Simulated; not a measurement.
# Ba2BiSbO6, PBE: a self-consistent calculation at fixed positions

Program: an electronic-structure code (development build), plane waves with its own PAW datasets. The cell is disordered. It was generated, and needn't be a real material.

## Input

Lengths are in Å, energies in eV and positions fractional. Keys for the starting density, mixing and convergence are left out.

```yaml
crystal:
  lattice:
    - [5.323656, 0.072192, 1.271856]
    - [1.05237, 6.313383, 0.191255]
    - [-0.706305, -0.488902, 4.744286]
  atoms:
    - { symbol: Ba, position: [0.822736, 0.651253, 0.774302] }
    - { symbol: Ba, position: [0.535927, 0.20091, 0.883553] }
    - { symbol: Bi, position: [0.212055, 0.618068, 0.234557] }
    - { symbol: Sb, position: [0.003552, 0.236303, 0.206003] }
    - { symbol: O, position: [0.914961, 0.911541, 0.214783] }
    - { symbol: O, position: [0.214655, 0.357911, 0.53436] }
    - { symbol: O, position: [0.278994, 0.071565, 0.466759] }
    - { symbol: O, position: [0.603343, 0.010259, 0.352926] }
    - { symbol: O, position: [0.451746, 0.810534, 0.472865] }
    - { symbol: O, position: [0.62961, 0.566514, 0.277876] }
kpoints:
  mp_grid: { grid: [4, 3, 4], shift: [0.0, 0.5, 0.5] }
magnetization:
  spin_polarized: false
scf:
  occupations: { method: fermi_dirac }
  lower_state_search: "off"
hamiltonian:
  pseudopotentials: { kind: paw }
  xc: pbe
basis:
  ecutwfc: 420
```

## Result

- Free energy: -34172.0019 eV per cell, -3417.2002 eV per atom (its zero depends on the PAW datasets)
- Energy extrapolated to zero smearing: -34171.9339 eV per cell
- Valence electrons: 86
- k-points at the start of the run: 24
- Spin: not polarised

Electrons near each atom are the smooth valence density's integral over a sphere (radii in Å: Ba 1.40, Bi 1.40, Sb 1.40, O 0.95). The spheres may overlap, only waves up to 11 Å⁻¹ are summed, and the values aren't ionic charges.

| Atom | Electrons |
|---|---|
| Ba 1 | 7.47 |
| Ba 2 | 7.49 |
| Bi 3 | 12.98 |
| Sb 4 | 13.20 |
| O 5 | 5.58 |
| O 6 | 5.59 |
| O 7 | 5.51 |
| O 8 | 5.47 |
| O 9 | 5.49 |
| O 10 | 5.55 |

Long-wave Fourier components of the smooth valence density, as the integral over the cell of the density times exp(-iG·r), in electrons:

| h k l | d, Å | Re | Im |
|---|---|---|---|
| 0 1 0 | 6.259 | -1.55 | -2.18 |
| 1 0 0 | 5.356 | 3.12 | -6.45 |
| 0 0 1 | 4.774 | -8.74 | -27.8 |
| 1 1 0 | 4.513 | -8.32 | -0.90 |
| 0 1 -1 | 4.019 | -5.33 | -2.59 |
| 1 0 1 | 3.763 | 2.09 | -0.27 |
| 1 -1 0 | 3.735 | -0.27 | 10.8 |
| 0 1 1 | 3.606 | -2.86 | -4.03 |
| 1 0 -1 | 3.393 | 13.0 | 17.8 |
| 1 1 1 | 3.291 | 5.53 | -3.09 |
| 1 1 -1 | 3.268 | 12.4 | 16.9 |
| 1 -1 1 | 3.163 | 17.7 | -2.16 |
| 0 2 0 | 3.130 | -4.49 | -11.3 |
| 1 2 0 | 2.957 | -9.39 | 4.82 |

This state isn't known to be the ground state.
